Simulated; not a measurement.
# NdCu5, r2SCAN: a self-consistent calculation at fixed positions

Program: an electronic-structure code (development build), plane waves with its own PAW datasets. The cell is a known structure type with other elements put in, then strained and with its atoms displaced. It was generated, and needn't be a real material.

## Input

Lengths are in Å, energies in eV and positions fractional. Keys for the starting density, mixing and convergence are left out.

```yaml
crystal:
  lattice:
    - [-0.023539, 3.628727, 3.692975]
    - [3.709947, -0.056222, 3.725658]
    - [3.659759, 3.611222, -0.006034]
  atoms:
    - { symbol: Nd, position: [0.961777, 0.030176, 0.9926] }
    - { symbol: Cu, position: [0.66314, 0.599579, 0.632832] }
    - { symbol: Cu, position: [0.012017, 0.665462, 0.671638] }
    - { symbol: Cu, position: [0.627297, 0.524942, 0.175259] }
    - { symbol: Cu, position: [0.633982, 0.048341, 0.604283] }
    - { symbol: Cu, position: [0.331072, 0.158998, 0.267766] }
kpoints:
  mp_grid: { grid: [4, 4, 4], shift: [0.5, 0.5, 0.0] }
magnetization:
  spin_polarized: false
scf:
  occupations: { method: fermi_dirac, width: 0.0162 }
  lower_state_search: standard
hamiltonian:
  pseudopotentials: { kind: paw }
  xc: r2scan
basis:
  ecutwfc: 500
```

## Result

- Free energy: -40496.1469 eV per cell, -6749.3578 eV per atom (its zero depends on the PAW datasets)
- Energy extrapolated to zero smearing: -40496.1368 eV per cell
- Valence electrons: 109
- k-points at the start of the run: 32
- Spin: not polarised

Electrons near each atom are the smooth valence density's integral over a sphere (radii in Å: Nd 1.40, Cu 1.40). The spheres may overlap, only waves up to 11 Å⁻¹ are summed, and the values aren't ionic charges.

| Atom | Electrons |
|---|---|
| Nd 1 | 11.63 |
| Cu 2 | 18.87 |
| Cu 3 | 19.06 |
| Cu 4 | 18.56 |
| Cu 5 | 19.05 |
| Cu 6 | 18.30 |

Long-wave Fourier components of the smooth valence density, as its integral over the cell times exp(-iG·r), in electrons:

| h k l | d, Å | Re | Im |
|---|---|---|---|
| 0 1 0 | 4.309 | -4.27 | 5.87 |
| 1 0 0 | 4.259 | -13.7 | 24.9 |
| 0 0 1 | 4.231 | -17.2 | 6.09 |
| 1 1 1 | 4.222 | 1.93 | -16.6 |
| 1 1 0 | 3.712 | -13.3 | -0.64 |
| 0 1 1 | 3.696 | -26.7 | -9.48 |
| 1 0 1 | 3.647 | -9.69 | 9.99 |
| 1 2 1 | 2.628 | 18.4 | 3.83 |
| 1 -1 0 | 2.623 | 15.3 | -27.5 |
| 0 1 -1 | 2.615 | 21.9 | -5.02 |
| 1 0 -1 | 2.610 | 24.2 | -24.8 |
| 2 1 1 | 2.588 | 20.0 | -0.66 |
| 1 1 2 | 2.571 | 15.5 | 8.00 |
| 1 2 0 | 2.249 | -8.99 | 31.8 |

This state isn't known to be the ground state.
